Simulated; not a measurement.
# TaBa2O6, PBE: a self-consistent calculation at fixed positions

Program: an electronic-structure code (development build), plane waves with its own PAW datasets. The cell is a crystal's, with a point defect. It was generated, and needn't be a real material.

## Input

Lengths are in Å, energies in eV and positions fractional. Keys for the starting density, mixing and convergence are left out.

```yaml
crystal:
  lattice:
    - [-0.218302, 4.351676, 4.108575]
    - [4.049162, -0.113374, 4.003647]
    - [4.009822, 4.207407, -0.074033]
  atoms:
    - { symbol: Ta, position: [0.503408, 0.498387, 0.505558] }
    - { symbol: Ba, position: [0.255736, 0.252107, 0.25291] }
    - { symbol: Ba, position: [0.746303, 0.746288, 0.750052] }
    - { symbol: O, position: [0.747784, 0.251611, 0.261171] }
    - { symbol: O, position: [0.250182, 0.746264, 0.262601] }
    - { symbol: O, position: [0.252808, 0.734093, 0.739119] }
    - { symbol: O, position: [0.737092, 0.262254, 0.741987] }
    - { symbol: O, position: [0.263365, 0.266759, 0.741631] }
    - { symbol: O, position: [0.738214, 0.737859, 0.258834] }
kpoints:
  mp_grid: { grid: [4, 4, 4], shift: [0.5, 0.5, 0.5] }
magnetization:
  spin_polarized: false
scf:
  occupations: { method: gaussian, width: 0.0193 }
  lower_state_search: "off"
hamiltonian:
  pseudopotentials: { kind: paw }
  xc: pbe
basis:
  ecutwfc: 420
```

## Result

- Free energy: -25238.9820 eV per cell, -2804.3313 eV per atom (its zero depends on the PAW datasets)
- Energy extrapolated to zero smearing: -25238.9802 eV per cell
- Valence electrons: 69
- k-points at the start of the run: 32
- Spin: not polarised

Electrons near each atom are the smooth valence density's integral over a sphere (radii in Å: Ta 1.40, Ba 1.40, O 0.95). The spheres may overlap, only waves up to 11 Å⁻¹ are summed, and the values aren't ionic charges.

| Atom | Electrons |
|---|---|
| Ta 1 | 11.96 |
| Ba 2 | 7.34 |
| Ba 3 | 7.34 |
| O 4 | 5.50 |
| O 5 | 5.48 |
| O 6 | 5.55 |
| O 7 | 5.54 |
| O 8 | 5.56 |
| O 9 | 5.56 |

Long-wave Fourier components of the smooth valence density, as its integral over the cell times exp(-iG·r), in electrons:

| h k l | d, Å | Re | Im |
|---|---|---|---|
| 1 0 0 | 5.012 | -11.4 | 0.21 |
| 0 1 0 | 4.841 | -11.7 | -0.10 |
| 0 0 1 | 4.795 | -11.5 | 0.35 |
| 1 1 1 | 4.675 | -11.5 | 0.42 |
| 1 0 1 | 4.330 | 8.18 | -0.69 |
| 0 1 1 | 4.130 | 8.39 | -1.22 |
| 1 1 0 | 4.090 | 8.45 | 0.70 |
| 1 -1 0 | 3.083 | 4.96 | -0.39 |
| 2 1 1 | 2.981 | 4.48 | -0.32 |
| 1 0 -1 | 2.971 | 4.45 | 0.63 |
| 0 1 -1 | 2.966 | 4.39 | 1.02 |
| 1 1 2 | 2.902 | 4.09 | -1.05 |
| 1 2 1 | 2.845 | 3.99 | -0.94 |
| 2 0 1 | 2.646 | -4.46 | 0.48 |

This state isn't known to be the ground state.
